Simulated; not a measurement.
# Mn2, PBE: a self-consistent calculation at fixed positions

Program: an electronic-structure code (development build), plane waves with its own PAW datasets. The cell is a known structure type with other elements put in, at an estimated volume. It was generated, and needn't be a real material.

## Input

Lengths are in Å, energies in eV and positions fractional. Keys for the starting density, mixing and convergence are left out.

```yaml
crystal:
  lattice:
    - [2.87011877, -0.07543671, 0.05001165]
    - [-0.05051971, 2.93144, 0.14257003]
    - [0.12321689, 0.09944284, 3.02662358]
  atoms:
    - { symbol: Mn, position: [0.993072411, 0.996708626, 0.008947891], spin: 3.8, spin_axis: [0.0, 0.0, 1.0] }
    - { symbol: Mn, position: [0.495012813, 0.505900974, 0.493565607], spin: 3.8, spin_axis: [0.2588, 0.0, 0.96593] }
kpoints:
  mp_grid: { grid: [6, 6, 6], shift: [0.5, 0.0, 0.0] }
magnetization:
  noncollinear: true
  spin_orbit: false
scf:
  occupations: { method: methfessel_paxton, width: 0.1421 }
hamiltonian:
  pseudopotentials: { kind: paw }
  xc: pbe
basis:
  ecutwfc: 420
```

## Result

The moments were held by a constraint that the input above leaves out: spin_locking {"lock_directions": true}.

- Free energy: -7796.9803 eV per cell, -3898.4902 eV per atom (its zero depends on the PAW datasets)
- Energy extrapolated to zero smearing: -7796.9802 eV per cell
- Valence electrons: 30
- k-points at the start of the run: 108
- Spin: spinor wavefunctions
- Total spin moment of the cell: about (0.3, 0.0, 2.3) μB

Electrons near each atom are the smooth valence density's integral over a sphere (radii in Å: Mn 1.40). The spheres may overlap, only waves up to 11 Å⁻¹ are summed, and the values aren't ionic charges. The spin moments are the program's own, under a smooth weight round each atom that overlaps its neighbours', so an atom can show some of a neighbour's spin and they needn't add up to the total.

| Atom | Electrons | Spin moment (x, y, z), μB |
|---|---|---|
| Mn 1 | 14.73 | 0.01, 0.00, 1.14 |
| Mn 2 | 14.73 | 0.29, 0.00, 1.10 |

Long-wave Fourier components of the smooth valence density, as its integral over the cell times exp(-iG·r), in electrons:

| h k l | d, Å | Re | Im |
|---|---|---|---|
| 0 0 1 | 3.015 | -0.01 | -1.02 |
| 0 1 0 | 2.922 | 0.00 | 0.60 |
| 1 0 0 | 2.864 | 0.00 | 0.13 |
| 0 1 1 | 2.192 | 16.3 | -0.26 |
| 1 0 1 | 2.143 | 15.9 | 0.47 |
| 1 -1 0 | 2.096 | 15.6 | 0.71 |
| 0 1 -1 | 2.016 | 14.9 | 0.00 |
| 1 0 -1 | 2.016 | 14.9 | 0.68 |
| 1 1 0 | 1.999 | 14.8 | 0.43 |
| 1 1 1 | 1.748 | 0.00 | -0.17 |
| 1 -1 -1 | 1.733 | -0.02 | 0.33 |
| 1 -1 1 | 1.709 | 0.03 | -0.88 |
| 1 1 -1 | 1.595 | -0.03 | 0.93 |
| 0 0 2 | 1.508 | 10.3 | -0.16 |
